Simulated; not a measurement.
# Tl4Zr2Se6, r2SCAN: a self-consistent calculation at fixed positions

Program: an electronic-structure code (development build), plane waves with its own PAW datasets. The cell is a known structure type with other elements put in, then strained and with its atoms displaced. It was generated, and needn't be a real material.

## Input

Lengths are in Å, energies in eV and positions fractional. Keys for the starting density, mixing and convergence are left out.

```yaml
crystal:
  lattice:
    - [8.082813, 0.059243, -0.003642]
    - [0.028178, 3.930597, 0.005211]
    - [-1.369849, 0.004094, 10.408159]
  atoms:
    - { symbol: Tl, position: [0.067619, 0.223402, 0.658638] }
    - { symbol: Tl, position: [0.915051, 0.715705, 0.322604] }
    - { symbol: Tl, position: [0.718684, 0.231144, 0.989871] }
    - { symbol: Tl, position: [0.249229, 0.769971, 0.007725] }
    - { symbol: Zr, position: [0.394485, 0.286967, 0.344384] }
    - { symbol: Zr, position: [0.570092, 0.731505, 0.648555] }
    - { symbol: Se, position: [0.146596, 0.279677, 0.185093] }
    - { symbol: Se, position: [0.859935, 0.729971, 0.807262] }
    - { symbol: Se, position: [0.459144, 0.236594, 0.797923] }
    - { symbol: Se, position: [0.534493, 0.765708, 0.229347] }
    - { symbol: Se, position: [0.711192, 0.237791, 0.517864] }
    - { symbol: Se, position: [0.349733, 0.732565, 0.473135] }
kpoints:
  mp_grid: { grid: [3, 5, 2], shift: [0.0, 0.5, 0.0] }
magnetization:
  spin_polarized: false
scf:
  occupations: { method: fermi_dirac }
  lower_state_search: "off"
hamiltonian:
  pseudopotentials: { kind: paw }
  xc: r2scan
basis:
  ecutwfc: 500
```

## Result

- Free energy: -87103.2062 eV per cell, -7258.6005 eV per atom (its zero depends on the PAW datasets)
- Energy extrapolated to zero smearing: -87103.2044 eV per cell
- Valence electrons: 172
- k-points at the start of the run: 16
- Spin: not polarised

Electrons near each atom are the smooth valence density's integral over a sphere (radii in Å: Tl 1.40, Zr 1.40, Se 1.40). The spheres may overlap, only waves up to 11 Å⁻¹ are summed, and the values aren't ionic charges.

| Atom | Electrons |
|---|---|
| Tl 1 | 11.18 |
| Tl 2 | 11.17 |
| Tl 3 | 11.24 |
| Tl 4 | 11.21 |
| Zr 5 | 10.35 |
| Zr 6 | 10.01 |
| Se 7 | 15.21 |
| Se 8 | 15.05 |
| Se 9 | 15.14 |
| Se 10 | 15.18 |
| Se 11 | 15.16 |
| Se 12 | 15.63 |

Long-wave Fourier components of the smooth valence density, as its integral over the cell times exp(-iG·r), in electrons:

| h k l | d, Å | Re | Im |
|---|---|---|---|
| 0 0 1 | 10.408 | -12.8 | -1.94 |
| 1 0 0 | 8.013 | -22.5 | 0.42 |
| 1 0 -1 | 6.793 | 29.9 | -4.58 |
| 1 0 1 | 5.982 | -8.20 | -1.66 |
| 0 0 2 | 5.204 | -14.5 | 3.69 |
| 1 0 -2 | 4.651 | 1.85 | 8.12 |
| 1 0 2 | 4.124 | -11.2 | -5.07 |
| 2 0 0 | 4.006 | 1.34 | 6.46 |
| 0 1 0 | 3.930 | -2.99 | 0.09 |
| 2 0 -1 | 3.915 | 0.10 | -11.7 |
| 0 1 1 | 3.680 | 11.3 | 2.41 |
| 0 1 -1 | 3.674 | -5.44 | -6.11 |
| 2 0 1 | 3.585 | -15.5 | -6.10 |
| 1 1 0 | 3.549 | -3.67 | -1.78 |

This state isn't known to be the ground state.
